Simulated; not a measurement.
# Tb2S4Rb2, PBE +U: a self-consistent calculation at fixed positions

Program: an electronic-structure code (development build), plane waves with its own PAW datasets. The cell is strained, with displaced atoms. It was generated, and needn't be a real material.

## Input

Lengths are in Å, energies in eV and positions fractional. Keys for the starting density, mixing and convergence are left out.

```yaml
crystal:
  lattice:
    - [6.075967, 3.560151, 0.016919]
    - [-1.984335, 3.489159, -0.001079]
    - [2.042139, 1.194094, 7.501885]
  atoms:
    - { symbol: Tb, position: [0.992024, 0.495409, 0.511301] }
    - { symbol: Tb, position: [0.504212, 0.013002, 0.497048] }
    - { symbol: S, position: [0.262269, 0.479381, 0.69755] }
    - { symbol: S, position: [0.786976, 0.005321, 0.692778] }
    - { symbol: S, position: [0.240476, 0.99213, 0.305538] }
    - { symbol: S, position: [0.717484, 0.494208, 0.318237] }
    - { symbol: Rb, position: [0.006477, 0.000296, 0.998473] }
    - { symbol: Rb, position: [0.511288, 0.48657, 0.997794] }
kpoints:
  mp_grid: { grid: [3, 5, 3], shift: [0.5, 0.5, 0.5] }
magnetization:
  spin_polarized: true
scf:
  occupations: { method: fermi_dirac }
hamiltonian:
  pseudopotentials: { kind: paw }
  xc: pbe
  hubbard:
    projectors: all-electron-ortho-atomic
    sites: [{ species: Tb, l: f, u: 4.43, j: 0.79 }]
basis:
  ecutwfc: 420
```

## Result

- Free energy: -30044.3930 eV per cell, -3755.5491 eV per atom (its zero depends on the PAW datasets)
- Energy extrapolated to zero smearing: -30044.3930 eV per cell
- Valence electrons: 80
- k-points at the start of the run: 23
- Spin: collinear
- Total spin moment of the cell: about 0.0 μB

Electrons near each atom are the smooth valence density's integral over a sphere (radii in Å: Tb 1.40, S 1.32, Rb 1.40). The spheres may overlap, only waves up to 11 Å⁻¹ are summed, and the values aren't ionic charges. The spin moments are the program's own, from other spheres that don't overlap.

| Atom | Electrons | Spin moment, μB |
|---|---|---|
| Tb 1 | 16.72 | -5.92 |
| Tb 2 | 16.73 | 5.92 |
| S 3 | 5.41 | 0.00 |
| S 4 | 5.46 | 0.01 |
| S 5 | 5.38 | 0.00 |
| S 6 | 5.45 | -0.01 |
| Rb 7 | 7.49 | 0.00 |
| Rb 8 | 7.49 | 0.00 |

Long-wave Fourier components of the smooth valence density, as its integral over the cell times exp(-iG·r), in electrons:

| h k l | d, Å | Re | Im |
|---|---|---|---|
| 0 0 1 | 7.496 | -26.5 | 1.24 |
| 1 0 0 | 6.710 | 0.05 | 1.21 |
| 1 0 1 | 5.981 | -0.03 | 1.35 |
| 1 0 -1 | 4.383 | 0.21 | -3.73 |
| 0 1 0 | 4.014 | 0.01 | -2.63 |
| 1 0 2 | 3.799 | -0.42 | -1.41 |
| 0 0 2 | 3.748 | 26.0 | -0.67 |
| 0 1 -1 | 3.539 | -0.43 | 2.48 |
| 0 1 1 | 3.538 | 0.78 | -0.12 |
| 2 0 1 | 3.481 | -14.5 | -0.95 |
| 1 1 0 | 3.464 | -13.4 | 0.23 |
| 1 -1 0 | 3.426 | -13.5 | -2.00 |
| 2 0 0 | 3.355 | 22.0 | -0.20 |
| 1 1 1 | 3.349 | 21.8 | -1.18 |

This state isn't known to be the ground state. An open f shell has many self-consistent states, and a run often ends in a higher one.
